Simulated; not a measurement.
# Th2S2, a composed functional: a self-consistent calculation at fixed positions

Program: an electronic-structure code (development build), plane waves with its own PAW datasets. The cell is strained, with displaced atoms. It was generated, and needn't be a real material.

## Input

Lengths are in Å, energies in eV and positions fractional. Keys for the starting density, mixing and convergence are left out.

```yaml
crystal:
  lattice:
    - [-2.827055, -0.09523, 2.853195]
    - [2.928147, 0.058664, 2.954287]
    - [0.153894, 5.661275, -0.036566]
  atoms:
    - { symbol: Th, position: [0.97502, 0.966489, 0.998766] }
    - { symbol: Th, position: [0.552788, 0.491086, 0.466967] }
    - { symbol: S, position: [0.050903, 0.031342, 0.516247] }
    - { symbol: S, position: [0.513972, 0.496654, 0.003106] }
kpoints:
  mp_grid: { grid: [5, 4, 3], shift: [0.5, 0.0, 0.5] }
magnetization:
  spin_polarized: false
scf:
  occupations: { method: fermi_dirac }
  lower_state_search: "off"
hamiltonian:
  pseudopotentials: { kind: paw }
  xc: { exchange: r2scan, correlation: pbe }
basis:
  ecutwfc: 500
```

## Result

- Free energy: -28304.4488 eV per cell, -7076.1122 eV per atom (its zero depends on the PAW datasets)
- Energy extrapolated to zero smearing: -28304.4090 eV per cell
- Valence electrons: 36
- k-points at the start of the run: 31
- Spin: not polarised

Electrons near each atom are the smooth valence density's integral over a sphere (radii in Å: Th 1.40, S 1.32). The spheres may overlap, only waves up to 11 Å⁻¹ are summed, and the values aren't ionic charges.

| Atom | Electrons |
|---|---|
| Th 1 | 8.60 |
| Th 2 | 8.62 |
| S 3 | 5.62 |
| S 4 | 5.68 |

Long-wave Fourier components of the smooth valence density, as its integral over the cell times exp(-iG·r), in electrons:

| h k l | d, Å | Re | Im |
|---|---|---|---|
| 0 0 1 | 5.655 | 0.20 | -1.33 |
| 0 1 0 | 4.158 | -0.21 | 0.13 |
| 1 0 0 | 4.013 | 0.08 | 2.11 |
| 0 1 1 | 3.397 | 3.03 | 3.30 |
| 1 0 -1 | 3.349 | 2.38 | -0.82 |
| 0 1 -1 | 3.304 | 2.78 | 0.41 |
| 1 0 1 | 3.201 | 2.90 | 1.75 |
| 1 1 0 | 2.902 | 11.3 | -1.08 |
| 1 -1 0 | 2.873 | 11.5 | -2.06 |
| 0 0 2 | 2.827 | 10.9 | 0.81 |
| 1 -1 -1 | 2.619 | 0.47 | 1.23 |
| 1 1 -1 | 2.597 | 0.29 | 2.89 |
| 1 1 1 | 2.567 | 0.19 | 2.08 |
| 1 -1 1 | 2.507 | 0.08 | 0.49 |

This state isn't known to be the ground state.
